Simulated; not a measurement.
# PbF6V, r2SCAN with spin-orbit coupling: a self-consistent calculation at fixed positions

Program: an electronic-structure code (development build), plane waves with its own PAW datasets. The cell is a known structure type with other elements put in, at an estimated volume. It was generated, and needn't be a real material.

## Input

Lengths are in Å, energies in eV and positions fractional. Keys for the starting density, mixing and convergence are left out.

```yaml
crystal:
  lattice:
    - [2.63563, 4.565043, 0.0]
    - [-2.63563, 4.565043, 0.0]
    - [0.0, -3.043359, 4.77213]
  atoms:
    - { symbol: Pb, position: [0.5, 0.5, 0.5] }
    - { symbol: F, position: [0.239, 0.619, 0.76] }
    - { symbol: F, position: [0.902, 0.239, 0.76] }
    - { symbol: F, position: [0.619, 0.902, 0.76] }
    - { symbol: F, position: [0.761, 0.381, 0.24] }
    - { symbol: F, position: [0.098, 0.761, 0.24] }
    - { symbol: F, position: [0.381, 0.098, 0.24] }
    - { symbol: V, position: [0.0, 0.0, 0.0], spin: 2, spin_axis: [0.48798, -0.72436, -0.48701] }
kpoints:
  mp_grid: { grid: [4, 4, 4], shift: [0.0, 0.0, 0.5] }
magnetization:
  noncollinear: true
  spin_orbit: true
scf:
  occupations: { method: gaussian, width: 0.0176 }
hamiltonian:
  pseudopotentials: { kind: paw_fr }
  xc: r2scan
basis:
  ecutwfc: 500
```

## Result

- Free energy: -19665.2958 eV per cell, -2458.1620 eV per atom (its zero depends on the PAW datasets)
- Energy extrapolated to zero smearing: -19665.2956 eV per cell
- Valence electrons: 69
- k-points at the start of the run: 32
- Spin: spinor wavefunctions
- Total spin moment of the cell: about (0.5, -0.8, -0.5) μB

Electrons near each atom are the smooth valence density's integral over a sphere (radii in Å: Pb 1.40, F 0.96, V 1.40). The spheres may overlap, only waves up to 11 Å⁻¹ are summed, and the values aren't ionic charges. The spin moments are the program's own, under a smooth weight round each atom that overlaps its neighbours', so an atom can show some of a neighbour's spin and they needn't add up to the total.

| Atom | Electrons | Spin moment (x, y, z), μB |
|---|---|---|
| Pb 1 | 12.09 | -0.10, 0.15, 0.10 |
| F 2 | 6.74 | 0.00, 0.00, 0.00 |
| F 3 | 6.74 | 0.00, 0.00, 0.00 |
| F 4 | 6.74 | 0.00, 0.00, 0.00 |
| F 5 | 6.74 | 0.00, 0.00, 0.00 |
| F 6 | 6.74 | 0.00, 0.00, 0.00 |
| F 7 | 6.74 | 0.00, 0.00, 0.00 |
| V 8 | 12.37 | 0.76, -1.13, -0.76 |

Long-wave Fourier components of the smooth valence density, as its integral over the cell times exp(-iG·r), in electrons:

| h k l | d, Å | Re | Im |
|---|---|---|---|
| 0 0 1 | 4.772 | 2.41 | 0.00 |
| 0 1 0 | 4.349 | 1.99 | 0.00 |
| 1 0 0 | 4.349 | 1.99 | 0.00 |
| 1 1 -1 | 4.349 | 1.99 | 0.00 |
| 1 1 0 | 3.849 | 21.7 | 0.00 |
| 0 1 -1 | 3.849 | 21.7 | 0.00 |
| 1 0 -1 | 3.849 | 21.7 | 0.00 |
| 0 1 1 | 2.817 | 12.2 | 0.00 |
| 1 0 1 | 2.817 | 12.2 | 0.00 |
| 1 1 -2 | 2.817 | 12.2 | 0.00 |
| 1 -1 0 | 2.636 | -0.85 | 0.00 |
| 1 2 -1 | 2.636 | -0.85 | 0.00 |
| 2 1 -1 | 2.636 | -0.85 | 0.00 |
| 1 1 1 | 2.426 | -0.04 | 0.00 |

This state isn't known to be the ground state.
